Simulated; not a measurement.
# O6Cr2, r2SCAN: a self-consistent calculation at fixed positions

Program: an electronic-structure code (development build), plane waves with its own PAW datasets. The cell is strained, with displaced atoms. It was generated, and needn't be a real material.

## Input

Lengths are in Å, energies in eV and positions fractional. Keys for the starting density, mixing and convergence are left out.

```yaml
crystal:
  lattice:
    - [2.29342354, 4.37206467, 0.11438211]
    - [2.27871592, -4.36383342, 0.05688554]
    - [-0.20538528, -0.03858862, -5.8019198]
  atoms:
    - { symbol: O, position: [0.13994405, 0.46141244, 0.74760333] }
    - { symbol: O, position: [0.47228652, 0.14680712, 0.25632288] }
    - { symbol: Cr, position: [0.91266451, 0.11592297, 0.77548714] }
    - { symbol: Cr, position: [0.10393787, 0.89747747, 0.24015436] }
    - { symbol: O, position: [0.86756379, 0.87549852, 0.00938588] }
    - { symbol: O, position: [0.8798852, 0.88270222, 0.50318001] }
    - { symbol: O, position: [0.65098536, 0.20317213, 0.74922661] }
    - { symbol: O, position: [0.21336177, 0.64831289, 0.26734692] }
kpoints:
  mp_grid: { grid: [5, 5, 3], shift: [0.5, 0.5, 0.5] }
magnetization:
  spin_polarized: false
scf:
  occupations: { method: cold, width: 0.2807 }
  lower_state_search: "off"
hamiltonian:
  pseudopotentials: { kind: paw }
  xc: r2scan
basis:
  ecutwfc: 500
```

## Result

- Free energy: -10169.8522 eV per cell, -1271.2315 eV per atom (its zero depends on the PAW datasets)
- Energy extrapolated to zero smearing: -10169.8522 eV per cell
- Valence electrons: 64
- k-points at the start of the run: 38
- Spin: not polarised

Electrons near each atom are the smooth valence density's integral over a sphere (radii in Å: O 0.95, Cr 1.40). The spheres may overlap, only waves up to 11 Å⁻¹ are summed, and the values aren't ionic charges.

| Atom | Electrons |
|---|---|
| O 1 | 6.00 |
| O 2 | 5.80 |
| Cr 3 | 17.05 |
| Cr 4 | 16.64 |
| O 5 | 5.81 |
| O 6 | 5.61 |
| O 7 | 5.69 |
| O 8 | 5.66 |

Long-wave Fourier components of the smooth valence density, as the integral over the cell of the density times exp(-iG·r), in electrons:

| h k l | d, Å | Re | Im |
|---|---|---|---|
| 0 0 1 | 5.790 | 1.62 | -0.34 |
| 1 -1 0 | 4.368 | 2.23 | 0.75 |
| 1 0 0 | 4.049 | 21.1 | 0.82 |
| 0 1 0 | 4.040 | 20.4 | 0.34 |
| 1 -1 -1 | 3.509 | 25.3 | 1.07 |
| 1 -1 1 | 3.465 | -22.7 | 0.90 |
| 1 0 -1 | 3.434 | 18.2 | -2.94 |
| 0 1 -1 | 3.408 | -16.4 | 3.23 |
| 0 1 1 | 3.226 | 19.4 | -4.59 |
| 1 0 1 | 3.213 | -14.5 | 5.31 |
| 0 0 2 | 2.895 | -25.8 | 2.10 |
| 2 -1 0 | 2.458 | 6.45 | 14.4 |
| 1 -2 0 | 2.451 | 5.09 | -14.1 |
| 1 0 -2 | 2.438 | -3.98 | 9.58 |

This state isn't known to be the ground state. Spin polarisation was switched off, and a magnetic state may lie much lower.
